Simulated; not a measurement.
# NdInNi2, LDA +U: a self-consistent calculation at fixed positions

Program: an electronic-structure code (development build), plane waves with its own PAW datasets. The cell is a known structure type with other elements put in, then strained and with its atoms displaced. It was generated, and needn't be a real material.

## Input

Lengths are in Å, energies in eV and positions fractional. Keys for the starting density, mixing and convergence are left out.

```yaml
crystal:
  lattice:
    - [-0.040689, 3.469132, 3.386167]
    - [3.440239, 0.021562, 3.323916]
    - [3.419832, 3.386475, 0.041969]
  symmetry: { detect: false, time_reversal: true }
  atoms:
    - { symbol: Nd, position: [0.51597, 0.51909, 0.458349] }
    - { symbol: In, position: [0.965112, 0.023047, 0.945338] }
    - { symbol: Ni, position: [0.220294, 0.222868, 0.270793] }
    - { symbol: Ni, position: [0.792076, 0.718019, 0.721691] }
kpoints:
  mp_grid: { grid: [5, 5, 5], shift: [0.5, 0.5, 0.0] }
magnetization:
  spin_polarized: false
scf:
  occupations: { method: gaussian, width: 0.1325 }
hamiltonian:
  pseudopotentials: { kind: paw }
  xc: lda
  hubbard:
    projectors: all-electron-ortho-atomic
    sites: [{ species: Nd, l: f, u_eff: 3.0 }]
basis:
  ecutwfc: 420
```

## Result

- Free energy: -24144.5216 eV per cell, -6036.1304 eV per atom (its zero depends on the PAW datasets)
- Energy extrapolated to zero smearing: -24144.4850 eV per cell
- Valence electrons: 63
- k-points at the start of the run: 63
- Spin: not polarised

Electrons near each atom are the smooth valence density's integral over a sphere (radii in Å: Nd 1.40, In 1.40, Ni 1.38). The spheres may overlap, only waves up to 11 Å⁻¹ are summed, and the values aren't ionic charges.

| Atom | Electrons |
|---|---|
| Nd 1 | 11.58 |
| In 2 | 11.56 |
| Ni 3 | 17.46 |
| Ni 4 | 17.45 |

Eigenvalues of the Hubbard occupation matrices (for one spin):

- Nd 1 4f: 0.02 0.02 0.02 0.02 0.03 0.58 0.98

Long-wave Fourier components of the smooth valence density, as its integral over the cell times exp(-iG·r), in electrons:

| h k l | d, Å | Re | Im |
|---|---|---|---|
| 1 0 0 | 3.997 | 7.20 | 2.65 |
| 1 1 1 | 3.935 | -1.90 | 3.11 |
| 0 1 0 | 3.899 | 0.10 | -0.37 |
| 0 0 1 | 3.869 | -4.30 | 0.75 |
| 0 1 1 | 3.450 | -12.1 | -3.19 |
| 1 0 1 | 3.415 | -14.2 | 6.18 |
| 1 1 0 | 3.333 | -12.2 | -5.13 |
| 1 -1 0 | 2.449 | 33.5 | -2.99 |
| 2 1 1 | 2.423 | 32.5 | 6.36 |
| 1 1 2 | 2.406 | 32.3 | 10.1 |
| 1 0 -1 | 2.404 | 32.5 | -3.75 |
| 1 2 1 | 2.390 | 32.7 | 9.58 |
| 0 1 -1 | 2.349 | 32.4 | -0.59 |
| 1 -1 -1 | 2.091 | -6.50 | 2.99 |

This state isn't known to be the ground state.
